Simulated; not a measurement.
# Au2Bi2As2O10, BLYP: a self-consistent calculation at fixed positions

Program: an electronic-structure code (development build), plane waves with its own PAW datasets. The cell is a known structure type with other elements put in, at an estimated volume, with no exact symmetry. It was generated, and needn't be a real material.

## Input

Lengths are in Å, energies in eV and positions fractional. Keys for the starting density, mixing and convergence are left out.

```yaml
crystal:
  lattice:
    - [6.80657077, 0.12243925, -0.09755786]
    - [-2.38327168, 6.44618906, -0.0281021]
    - [-0.60538908, -1.98449135, 5.00304249]
  atoms:
    - { symbol: Au, position: [0.368387, 0.745158, 0.834918] }
    - { symbol: Au, position: [0.642646, 0.248269, 0.161598] }
    - { symbol: Bi, position: [0.224506, 0.968837, 0.401046] }
    - { symbol: Bi, position: [0.764229, 0.04992, 0.591229] }
    - { symbol: As, position: [0.187389, 0.399505, 0.165194] }
    - { symbol: As, position: [0.821026, 0.59776, 0.822305] }
    - { symbol: O, position: [0.500839, 0.051422, 0.776975] }
    - { symbol: O, position: [0.493748, 0.943392, 0.224459] }
    - { symbol: O, position: [0.219847, 0.627914, 0.409336] }
    - { symbol: O, position: [0.777312, 0.371127, 0.584304] }
    - { symbol: O, position: [0.242832, 0.420962, 0.852763] }
    - { symbol: O, position: [0.769398, 0.578846, 0.123638] }
    - { symbol: O, position: [0.914412, 0.207389, 0.103442] }
    - { symbol: O, position: [0.074474, 0.779487, 0.894539] }
    - { symbol: O, position: [0.339627, 0.280538, 0.256634] }
    - { symbol: O, position: [0.638952, 0.730611, 0.733046] }
kpoints:
  mp_grid: { grid: [3, 3, 4], shift: [0.5, 0.5, 0.5] }
magnetization:
  spin_polarized: false
scf:
  occupations: { method: fermi_dirac }
  lower_state_search: "off"
hamiltonian:
  pseudopotentials: { kind: paw }
  xc: blyp
basis:
  ecutwfc: 420
```

## Result

- Free energy: -66612.5306 eV per cell, -4163.2832 eV per atom (its zero depends on the PAW datasets)
- Energy extrapolated to zero smearing: -66612.4204 eV per cell
- Valence electrons: 158
- k-points at the start of the run: 18
- Spin: not polarised

Electrons near each atom are the smooth valence density's integral over a sphere (radii in Å: Au 1.40, Bi 1.40, As 1.40, O 0.95). The spheres may overlap, only waves up to 11 Å⁻¹ are summed, and the values aren't ionic charges.

| Atom | Electrons |
|---|---|
| Au 1 | 18.19 |
| Au 2 | 18.18 |
| Bi 3 | 12.62 |
| Bi 4 | 12.73 |
| As 5 | 16.52 |
| As 6 | 16.63 |
| O 7 | 5.74 |
| O 8 | 5.74 |
| O 9 | 5.87 |
| O 10 | 5.97 |
| O 11 | 5.64 |
| O 12 | 5.68 |
| O 13 | 5.74 |
| O 14 | 5.81 |
| O 15 | 5.84 |
| O 16 | 5.70 |

Long-wave Fourier components of the smooth valence density, as its integral over the cell times exp(-iG·r), in electrons:

| h k l | d, Å | Re | Im |
|---|---|---|---|
| 1 0 0 | 6.207 | -13.0 | 0.29 |
| 0 1 0 | 6.012 | -4.29 | -1.26 |
| 1 -1 0 | 5.541 | -30.5 | 1.70 |
| 0 0 1 | 4.975 | 16.8 | 0.50 |
| 0 1 -1 | 4.827 | 17.9 | 2.08 |
| 1 0 -1 | 4.493 | 12.2 | 1.11 |
| 1 -1 1 | 3.933 | -7.94 | -0.39 |
| 1 1 -1 | 3.699 | -20.1 | 1.51 |
| 1 1 0 | 3.659 | -0.69 | 0.17 |
| 1 -1 -1 | 3.507 | 5.07 | 0.88 |
| 1 0 1 | 3.467 | -14.9 | -1.26 |
| 2 -1 0 | 3.345 | 34.9 | -7.77 |
| 0 1 1 | 3.275 | -52.7 | -1.21 |
| 1 -2 0 | 3.252 | -16.9 | -0.23 |

This state isn't known to be the ground state.
